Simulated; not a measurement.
# N4B4, a composed functional: a self-consistent calculation at fixed positions

Program: an electronic-structure code (development build), plane waves with its own PAW datasets. The cell is a known structure type with other elements put in, at an estimated volume. It was generated, and needn't be a real material.

## Input

Lengths are in Å, energies in eV and positions fractional. Keys for the starting density, mixing and convergence are left out.

```yaml
crystal:
  lattice:
    - [3.611261, 0.0, 0.0]
    - [0.0, 4.795806, 0.0]
    - [0.0, 0.0, 2.777963]
  atoms:
    - { symbol: "N", position: [0.125, 0.18, 0.25] }
    - { symbol: "N", position: [0.875, 0.82, 0.75] }
    - { symbol: "N", position: [0.625, 0.32, 0.75] }
    - { symbol: "N", position: [0.375, 0.68, 0.25] }
    - { symbol: B, position: [0.64, 0.037, 0.25] }
    - { symbol: B, position: [0.36, 0.963, 0.75] }
    - { symbol: B, position: [0.14, 0.463, 0.75] }
    - { symbol: B, position: [0.86, 0.537, 0.25] }
kpoints:
  mp_grid: { grid: [3, 3, 4], shift: [0, 0, 0] }
magnetization:
  spin_polarized: false
scf:
  occupations: { method: fermi_dirac }
hamiltonian:
  pseudopotentials: { kind: paw }
  xc:
    exchange: pbe
    correlation: pbe
    exx: { coeff: 0.423, omega: 0.147 }
basis:
  ecutwfc: 420
```

## Result

The hybrid ran on the mesh above. Its free energy and density were then corrected to a 5×4×6 mesh, by adding the change that a PBE run showed between the two meshes.

- Free energy: -2140.9707 eV per cell, -267.6213 eV per atom (its zero depends on the PAW datasets)
- Valence electrons: 32
- k-points at the start of the run: 12
- Spin: not polarised

Electrons near each atom are the smooth valence density's integral over a sphere (radii in Å: N 1.02, B 1.15). The spheres may overlap, only waves up to 11 Å⁻¹ are summed, and the values aren't ionic charges.

| Atom | Electrons |
|---|---|
| N 1 | 4.93 |
| N 2 | 4.93 |
| N 3 | 4.93 |
| N 4 | 4.93 |
| B 5 | 3.15 |
| B 6 | 3.15 |
| B 7 | 3.15 |
| B 8 | 3.15 |

Long-wave Fourier components of the smooth valence density, as its integral over the cell times exp(-iG·r), in electrons:

| h k l | d, Å | Re | Im |
|---|---|---|---|
| 1 1 0 | 2.885 | 1.12 | 0.00 |
| 1 -1 0 | 2.885 | 1.12 | 0.00 |
| 0 2 0 | 2.398 | -4.09 | 0.00 |
| 1 0 1 | 2.202 | -4.97 | 0.00 |
| 1 0 -1 | 2.202 | 4.97 | 0.00 |
| 1 1 1 | 2.001 | -5.09 | 0.00 |
| 1 1 -1 | 2.001 | 5.09 | 0.00 |
| 1 -1 1 | 2.001 | 5.09 | 0.00 |
| 1 -1 -1 | 2.001 | -5.09 | 0.00 |
| 1 2 0 | 1.998 | -3.88 | 0.00 |
| 1 -2 0 | 1.998 | 3.88 | 0.00 |
| 0 2 1 | 1.815 | -5.74 | 0.00 |
| 0 2 -1 | 1.815 | 5.74 | 0.00 |
| 2 0 0 | 1.806 | 0.13 | 0.00 |

This state isn't known to be the ground state.
